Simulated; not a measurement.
# Co6Sb6, PBE: a self-consistent calculation at fixed positions

Program: an electronic-structure code (development build), plane waves with its own PAW datasets. The cell is a slab in vacuum. It was generated, and needn't be a real material.

## Input

Lengths are in Å, energies in eV and positions fractional. Keys for the starting density, mixing and convergence are left out.

```yaml
crystal:
  lattice:
    - [6.778275, 0.0, 0.0]
    - [-0.005412, -5.433129, 0.0]
    - [0.0, 0.0, 14.578807]
  atoms:
    - { symbol: Co, position: [0.079236, 0.007273, 0.079108] }
    - { symbol: Co, position: [0.077932, 0.480095, 0.078479] }
    - { symbol: Co, position: [0.560362, 0.034215, 0.207144] }
    - { symbol: Co, position: [0.131919, 0.455399, 0.336299] }
    - { symbol: Co, position: [0.090675, 0.993483, 0.340918] }
    - { symbol: Co, position: [0.532483, 0.516381, 0.204387] }
    - { symbol: Sb, position: [0.748592, 0.261307, 0.353322] }
    - { symbol: Sb, position: [0.951228, 0.780259, 0.209571] }
    - { symbol: Sb, position: [0.75309, 0.241286, 0.058967] }
    - { symbol: Sb, position: [0.440597, 0.748095, 0.067155] }
    - { symbol: Sb, position: [0.231159, 0.250486, 0.199459] }
    - { symbol: Sb, position: [0.405695, 0.728677, 0.341343] }
kpoints:
  mp_grid: { grid: [3, 4, 1], shift: [0.0, 0.0, 0.0] }
magnetization:
  spin_polarized: false
scf:
  occupations: { method: fermi_dirac }
  lower_state_search: "off"
hamiltonian:
  pseudopotentials: { kind: paw }
  xc: pbe
basis:
  ecutwfc: 420
```

## Result

- Free energy: -69657.6211 eV per cell, -5804.8018 eV per atom (its zero depends on the PAW datasets)
- Energy extrapolated to zero smearing: -69657.3921 eV per cell
- Valence electrons: 192
- k-points at the start of the run: 7
- Spin: not polarised

Electrons near each atom are the smooth valence density's integral over a sphere (radii in Å: Co 1.39, Sb 1.40). The spheres may overlap, only waves up to 11 Å⁻¹ are summed, and the values aren't ionic charges.

| Atom | Electrons |
|---|---|
| Co 1 | 16.71 |
| Co 2 | 16.59 |
| Co 3 | 16.57 |
| Co 4 | 16.69 |
| Co 5 | 16.60 |
| Co 6 | 16.72 |
| Sb 7 | 12.94 |
| Sb 8 | 13.14 |
| Sb 9 | 13.05 |
| Sb 10 | 13.05 |
| Sb 11 | 13.44 |
| Sb 12 | 13.22 |

Long-wave Fourier components of the smooth valence density, as its integral over the cell times exp(-iG·r), in electrons:

| h k l | d, Å | Re | Im |
|---|---|---|---|
| 0 0 1 | 14.579 | 39.3 | -140 |
| 0 0 2 | 7.289 | -36.8 | -23.5 |
| 1 0 0 | 6.778 | 12.8 | -21.2 |
| 1 0 1 | 6.146 | -14.7 | -3.27 |
| 1 0 -1 | 6.146 | 19.1 | 4.71 |
| 0 1 0 | 5.433 | 0.69 | -8.25 |
| 0 1 1 | 5.091 | -3.38 | -1.58 |
| 0 1 -1 | 5.091 | 6.44 | -0.62 |
| 1 0 2 | 4.964 | 18.5 | 11.5 |
| 1 0 -2 | 4.964 | 10.8 | -0.73 |
| 0 0 3 | 4.860 | 23.8 | -25.3 |
| 0 1 2 | 4.356 | 0.06 | -3.48 |
| 0 1 -2 | 4.356 | -0.50 | 0.94 |
| 1 -1 0 | 4.241 | -8.02 | 19.6 |

This state isn't known to be the ground state.
